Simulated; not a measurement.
# O2Cl2Co2, HSE06: a self-consistent calculation at fixed positions

Program: an electronic-structure code (development build), plane waves with its own PAW datasets. The cell is a known structure type with other elements put in, at an estimated volume. It was generated, and needn't be a real material.

## Input

Lengths are in Å, energies in eV and positions fractional. Keys for the starting density, mixing and convergence are left out.

```yaml
crystal:
  lattice:
    - [3.716082, 0.0, 0.0]
    - [0.0, 3.29893, 0.0]
    - [0.0, 0.0, 7.896428]
  atoms:
    - { symbol: O, position: [0.75, 0.75, 0.9446], spin: 0.0 }
    - { symbol: O, position: [0.25, 0.25, 0.0554], spin: 0.0 }
    - { symbol: Cl, position: [0.25, 0.25, 0.66804], spin: 0.0 }
    - { symbol: Cl, position: [0.75, 0.75, 0.33196], spin: 0.0 }
    - { symbol: Co, position: [0.25, 0.75, 0.88068], spin: 3.0 }
    - { symbol: Co, position: [0.75, 0.25, 0.11932], spin: -3.0 }
kpoints:
  mp_grid: { grid: [5, 6, 3], shift: [0, 0, 0] }
magnetization:
  spin_polarized: true
scf:
  occupations: { method: fermi_dirac, width: 0.0658 }
hamiltonian:
  pseudopotentials: { kind: paw }
  xc: hse06
basis:
  ecutwfc: 420
```

## Result

- Free energy: -13544.0300 eV per cell, -2257.3383 eV per atom (its zero depends on the PAW datasets)
- Energy extrapolated to zero smearing: -13544.0300 eV per cell
- Valence electrons: 60
- k-points at the start of the run: 24
- Spin: collinear
- Total spin moment of the cell: about 0.0 μB

Electrons near each atom are the smooth valence density's integral over a sphere (radii in Å: O 0.95, Cl 1.28, Co 1.39). The spheres may overlap, only waves up to 11 Å⁻¹ are summed, and the values aren't ionic charges. The spin moments are the program's own, from other spheres that don't overlap.

| Atom | Electrons | Spin moment, μB |
|---|---|---|
| O 1 | 5.74 | 0.15 |
| O 2 | 5.74 | -0.15 |
| Cl 3 | 6.24 | 0.21 |
| Cl 4 | 6.24 | -0.21 |
| Co 5 | 16.59 | 3.02 |
| Co 6 | 16.59 | -3.02 |

Long-wave Fourier components of the smooth valence density, as its integral over the cell times exp(-iG·r), in electrons:

| h k l | d, Å | Re | Im |
|---|---|---|---|
| 0 0 1 | 7.896 | 27.9 | 0.00 |
| 0 0 2 | 3.948 | 4.87 | 0.00 |
| 1 0 1 | 3.362 | 21.4 | 0.00 |
| 1 0 -1 | 3.362 | -21.4 | 0.00 |
| 0 1 1 | 3.044 | -13.6 | 0.00 |
| 0 1 -1 | 3.044 | 13.6 | 0.00 |
| 1 0 2 | 2.706 | 12.9 | 0.00 |
| 1 0 -2 | 2.706 | -12.9 | 0.00 |
| 0 0 3 | 2.632 | -4.56 | 0.00 |
| 0 1 2 | 2.531 | -31.7 | 0.00 |
| 0 1 -2 | 2.531 | 31.7 | 0.00 |
| 1 1 0 | 2.467 | 9.37 | 0.00 |
| 1 -1 0 | 2.467 | -9.37 | 0.00 |
| 1 1 1 | 2.355 | 10.9 | 0.00 |

This state isn't known to be the ground state. A hybrid can settle in a wrong state on a partly filled d or f shell, so these values are doubtful.
